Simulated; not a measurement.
# Th2S2O2, a composed functional: a self-consistent calculation at fixed positions

Program: an electronic-structure code (development build), plane waves with its own PAW datasets. The cell matches entry 4329799 of the Crystallography Open Database, at 0.984 times its volume per atom.

## Input

Lengths are in Å, energies in eV and positions fractional. Keys for the starting density, mixing and convergence are left out.

```yaml
crystal:
  lattice:
    - [3.937294, 0.0, 0.0]
    - [0.0, 3.937294, 0.0]
    - [0.0, 0.0, 6.711505]
  atoms:
    - { symbol: Th, position: [0.25, 0.25, 0.20075] }
    - { symbol: Th, position: [0.75, 0.75, 0.79925] }
    - { symbol: S, position: [0.25, 0.25, 0.6383] }
    - { symbol: S, position: [0.75, 0.75, 0.3617] }
    - { symbol: O, position: [0.75, 0.25, 0.0] }
    - { symbol: O, position: [0.25, 0.75, 0.0] }
kpoints:
  mp_grid: { grid: [5, 5, 3], shift: [0.0, 0.0, 0.0] }
magnetization:
  spin_polarized: false
scf:
  occupations: { method: gaussian, width: 0.0113 }
  lower_state_search: "off"
hamiltonian:
  pseudopotentials: { kind: paw }
  xc: { exchange: { pbe: 0.6, rpbe: 0.4 }, correlation: lyp }
basis:
  ecutwfc: 420
```

## Result

- Free energy: -29404.0060 eV per cell, -4900.6677 eV per atom (its zero depends on the PAW datasets)
- Energy extrapolated to zero smearing: -29404.0060 eV per cell
- Valence electrons: 48
- k-points at the start of the run: 12
- Spin: not polarised

Electrons near each atom are the smooth valence density's integral over a sphere (radii in Å: Th 1.40, S 1.32, O 0.95). The spheres may overlap, only waves up to 11 Å⁻¹ are summed, and the values aren't ionic charges.

| Atom | Electrons |
|---|---|
| Th 1 | 8.58 |
| Th 2 | 8.58 |
| S 3 | 5.50 |
| S 4 | 5.50 |
| O 5 | 5.79 |
| O 6 | 5.79 |

Long-wave Fourier components of the smooth valence density, as its integral over the cell times exp(-iG·r), in electrons:

| h k l | d, Å | Re | Im |
|---|---|---|---|
| 0 0 1 | 6.712 | 10.3 | 0.00 |
| 0 1 1 | 3.396 | -4.15 | 0.00 |
| 0 1 -1 | 3.396 | 4.15 | 0.00 |
| 1 0 1 | 3.396 | -4.15 | 0.00 |
| 1 0 -1 | 3.396 | 4.15 | 0.00 |
| 0 0 2 | 3.356 | 0.88 | 0.00 |
| 1 1 0 | 2.784 | -2.72 | 0.00 |
| 1 -1 0 | 2.784 | 2.72 | 0.00 |
| 1 1 1 | 2.572 | 9.08 | 0.00 |
| 1 1 -1 | 2.572 | 9.08 | 0.00 |
| 1 -1 1 | 2.572 | -9.08 | 0.00 |
| 1 -1 -1 | 2.572 | -9.08 | 0.00 |
| 0 1 2 | 2.554 | -6.96 | 0.00 |
| 0 1 -2 | 2.554 | 6.96 | 0.00 |

This state isn't known to be the ground state.
